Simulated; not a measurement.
# Ba4Ni4I4, r2SCAN: a self-consistent calculation at fixed positions

Program: an electronic-structure code (development build), plane waves with its own PAW datasets. The cell is a known structure type with other elements put in, then strained and with its atoms displaced. It was generated, and needn't be a real material.

## Input

Lengths are in Å, energies in eV and positions fractional. Keys for the starting density, mixing and convergence are left out.

```yaml
crystal:
  lattice:
    - [6.479279, -0.101203, -0.000708]
    - [-0.071125, 4.570977, -0.063755]
    - [-0.001422, -0.182267, 13.641812]
  atoms:
    - { symbol: Ba, position: [0.129355, 0.26217, 0.33552] }
    - { symbol: Ba, position: [0.355364, 0.738614, 0.857127] }
    - { symbol: Ba, position: [0.607255, 0.265365, 0.146928] }
    - { symbol: Ba, position: [0.89104, 0.74973, 0.646906] }
    - { symbol: Ni, position: [0.084011, 0.284482, 0.029964] }
    - { symbol: Ni, position: [0.424541, 0.740603, 0.52729] }
    - { symbol: Ni, position: [0.618931, 0.244949, 0.466085] }
    - { symbol: Ni, position: [0.898616, 0.704326, 0.944402] }
    - { symbol: I, position: [0.380241, 0.266966, 0.623928] }
    - { symbol: I, position: [0.138771, 0.782718, 0.139448] }
    - { symbol: I, position: [0.916345, 0.225167, 0.875226] }
    - { symbol: I, position: [0.635385, 0.783612, 0.375039] }
kpoints:
  mp_grid: { grid: [3, 4, 2], shift: [0.0, 0.0, 0.0] }
magnetization:
  spin_polarized: false
scf:
  occupations: { method: fermi_dirac }
  lower_state_search: "off"
hamiltonian:
  pseudopotentials: { kind: paw }
  xc: r2scan
basis:
  ecutwfc: 500
```

## Result

- Free energy: -77354.0762 eV per cell, -6446.1730 eV per atom (its zero depends on the PAW datasets)
- Energy extrapolated to zero smearing: -77353.8810 eV per cell
- Valence electrons: 180
- k-points at the start of the run: 14
- Spin: not polarised

Electrons near each atom are the smooth valence density's integral over a sphere (radii in Å: Ba 1.40, Ni 1.38, I 1.40). The spheres may overlap, only waves up to 11 Å⁻¹ are summed, and the values aren't ionic charges.

| Atom | Electrons |
|---|---|
| Ba 1 | 7.35 |
| Ba 2 | 7.34 |
| Ba 3 | 7.33 |
| Ba 4 | 7.32 |
| Ni 5 | 17.57 |
| Ni 6 | 17.53 |
| Ni 7 | 17.54 |
| Ni 8 | 17.61 |
| I 9 | 15.13 |
| I 10 | 15.11 |
| I 11 | 15.26 |
| I 12 | 15.19 |

Long-wave Fourier components of the smooth valence density, as its integral over the cell times exp(-iG·r), in electrons:

| h k l | d, Å | Re | Im |
|---|---|---|---|
| 0 0 1 | 13.638 | -0.84 | 0.20 |
| 0 0 2 | 6.819 | 48.5 | 5.73 |
| 1 0 0 | 6.477 | 3.02 | 0.42 |
| 1 0 -1 | 5.853 | 70.8 | -10.2 |
| 1 0 1 | 5.849 | 70.1 | -1.85 |
| 1 0 -2 | 4.698 | 32.1 | -1.55 |
| 1 0 2 | 4.694 | -40.5 | 13.0 |
| 0 1 0 | 4.568 | -3.72 | -0.59 |
| 0 0 3 | 4.546 | -6.96 | 9.02 |
| 0 1 -1 | 4.368 | -9.93 | 2.17 |
| 0 1 1 | 4.296 | -0.56 | -6.25 |
| 0 1 -2 | 3.844 | -2.71 | -5.28 |
| 1 -1 0 | 3.789 | -2.32 | 5.81 |
| 0 1 2 | 3.748 | -11.0 | -1.35 |

This state isn't known to be the ground state.
